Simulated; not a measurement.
# Hf2Ga4, r2SCAN: a self-consistent calculation at fixed positions

Program: an electronic-structure code (development build), plane waves with its own PAW datasets. The cell is a known structure type with other elements put in, at an estimated volume. It was generated, and needn't be a real material.

## Input

Lengths are in Å, energies in eV and positions fractional. Keys for the starting density, mixing and convergence are left out.

```yaml
crystal:
  lattice:
    - [3.836165, 0.0, 0.0]
    - [1.918083, -7.542829, 0.0]
    - [0.0, 0.0, -3.800371]
  atoms:
    - { symbol: Hf, position: [0.106, 0.788, 0.75] }
    - { symbol: Hf, position: [0.894, 0.212, 0.25] }
    - { symbol: Ga, position: [0.75, 0.5, 0.75] }
    - { symbol: Ga, position: [0.25, 0.5, 0.25] }
    - { symbol: Ga, position: [0.441, 0.118, 0.75] }
    - { symbol: Ga, position: [0.559, 0.882, 0.25] }
kpoints:
  mp_grid: { grid: [5, 3, 5], shift: [0.0, 0.0, 0.0] }
magnetization:
  spin_polarized: false
scf:
  occupations: { method: methfessel_paxton, width: 0.2816 }
  lower_state_search: "off"
hamiltonian:
  pseudopotentials: { kind: paw }
  xc: r2scan
basis:
  ecutwfc: 500
```

## Result

- Free energy: -46629.0504 eV per cell, -7771.5084 eV per atom (its zero depends on the PAW datasets)
- Energy extrapolated to zero smearing: -46629.0499 eV per cell
- Valence electrons: 104
- k-points at the start of the run: 24
- Spin: not polarised

Electrons near each atom are the smooth valence density's integral over a sphere (radii in Å: Hf 1.40, Ga 1.40). The spheres may overlap, only waves up to 11 Å⁻¹ are summed, and the values aren't ionic charges.

| Atom | Electrons |
|---|---|
| Hf 1 | 23.90 |
| Hf 2 | 23.90 |
| Ga 3 | 12.17 |
| Ga 4 | 12.17 |
| Ga 5 | 12.28 |
| Ga 6 | 12.28 |

Long-wave Fourier components of the smooth valence density, as its integral over the cell times exp(-iG·r), in electrons:

| h k l | d, Å | Re | Im |
|---|---|---|---|
| 0 1 0 | 7.543 | 5.03 | 0.00 |
| 0 2 0 | 3.771 | -13.1 | 0.00 |
| 1 0 0 | 3.718 | 12.0 | 0.00 |
| 1 1 0 | 3.718 | 12.0 | 0.00 |
| 0 1 1 | 3.394 | -23.2 | 0.00 |
| 0 1 -1 | 3.394 | 23.2 | 0.00 |
| 1 -1 0 | 3.050 | -22.6 | 0.00 |
| 1 2 0 | 3.050 | -22.6 | 0.00 |
| 0 2 1 | 2.677 | 2.30 | 0.00 |
| 0 2 -1 | 2.677 | -2.30 | 0.00 |
| 1 0 1 | 2.658 | 8.80 | 0.00 |
| 1 0 -1 | 2.658 | -8.80 | 0.00 |
| 1 1 1 | 2.658 | -8.80 | 0.00 |
| 1 1 -1 | 2.658 | 8.80 | 0.00 |

This state isn't known to be the ground state.
